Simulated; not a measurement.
# KAs4O6Cl, a composed functional: a self-consistent calculation at fixed positions

Program: an electronic-structure code (development build), plane waves with its own PAW datasets. The cell is a known structure type with other elements put in, at an estimated volume. It was generated, and needn't be a real material.

## Input

Lengths are in Å, energies in eV and positions fractional. Keys for the starting density, mixing and convergence are left out.

```yaml
crystal:
  lattice:
    - [5.187578, 0.0, 0.0]
    - [-2.593789, 4.492579, 0.0]
    - [0.0, 0.0, 8.836744]
  atoms:
    - { symbol: K, position: [0.0, 0.0, 0.5] }
    - { symbol: As, position: [0.33333, 0.66667, 0.20796] }
    - { symbol: As, position: [0.66666, 0.33333, 0.20796] }
    - { symbol: As, position: [0.33333, 0.66667, 0.79204] }
    - { symbol: As, position: [0.66667, 0.33334, 0.79204] }
    - { symbol: O, position: [0.5, 0.0, 0.3171] }
    - { symbol: O, position: [0.5, 0.5, 0.3171] }
    - { symbol: O, position: [0.0, 0.5, 0.3171] }
    - { symbol: O, position: [0.0, 0.5, 0.6829] }
    - { symbol: O, position: [0.5, 0.5, 0.6829] }
    - { symbol: O, position: [0.5, 0.0, 0.6829] }
    - { symbol: Cl, position: [0.0, 0.0, 0.0] }
kpoints:
  mp_grid: { grid: [4, 4, 2], shift: [0.0, 0.0, 0.5] }
magnetization:
  spin_polarized: false
scf:
  occupations: { method: fermi_dirac, width: 0.0907 }
  lower_state_search: "off"
hamiltonian:
  pseudopotentials: { kind: paw }
  xc: { exchange: rpbe, correlation: none }
basis:
  ecutwfc: 420
```

## Result

- Free energy: -25228.6483 eV per cell, -2102.3874 eV per atom (its zero depends on the PAW datasets)
- Energy extrapolated to zero smearing: -25228.6483 eV per cell
- Valence electrons: 112
- k-points at the start of the run: 4
- Spin: not polarised

Electrons near each atom are the smooth valence density's integral over a sphere (radii in Å: K 1.40, As 1.40, O 0.95, Cl 1.28). The spheres may overlap, only waves up to 11 Å⁻¹ are summed, and the values aren't ionic charges.

| Atom | Electrons |
|---|---|
| K 1 | 7.80 |
| As 2 | 15.23 |
| As 3 | 15.23 |
| As 4 | 15.23 |
| As 5 | 15.23 |
| O 6 | 5.84 |
| O 7 | 5.84 |
| O 8 | 5.84 |
| O 9 | 5.84 |
| O 10 | 5.84 |
| O 11 | 5.84 |
| Cl 12 | 6.19 |

Long-wave Fourier components of the smooth valence density, as its integral over the cell times exp(-iG·r), in electrons:

| h k l | d, Å | Re | Im |
|---|---|---|---|
| 0 0 1 | 8.837 | -1.24 | 0.00 |
| 0 1 0 | 4.493 | -22.8 | 0.00 |
| 1 0 0 | 4.493 | -22.8 | 0.00 |
| 1 -1 0 | 4.493 | -22.8 | 0.00 |
| 0 0 2 | 4.418 | -50.0 | 0.00 |
| 0 1 1 | 4.005 | -3.31 | 0.00 |
| 0 1 -1 | 4.005 | -3.31 | 0.00 |
| 1 0 1 | 4.005 | -3.31 | 0.00 |
| 1 0 -1 | 4.005 | -3.31 | 0.00 |
| 1 -1 1 | 4.005 | -3.31 | 0.00 |
| 1 -1 -1 | 4.005 | -3.31 | 0.00 |
| 1 0 2 | 3.150 | 32.6 | 0.00 |
| 1 0 -2 | 3.150 | 32.6 | 0.00 |
| 1 -1 2 | 3.150 | 32.6 | 0.00 |

This state isn't known to be the ground state.
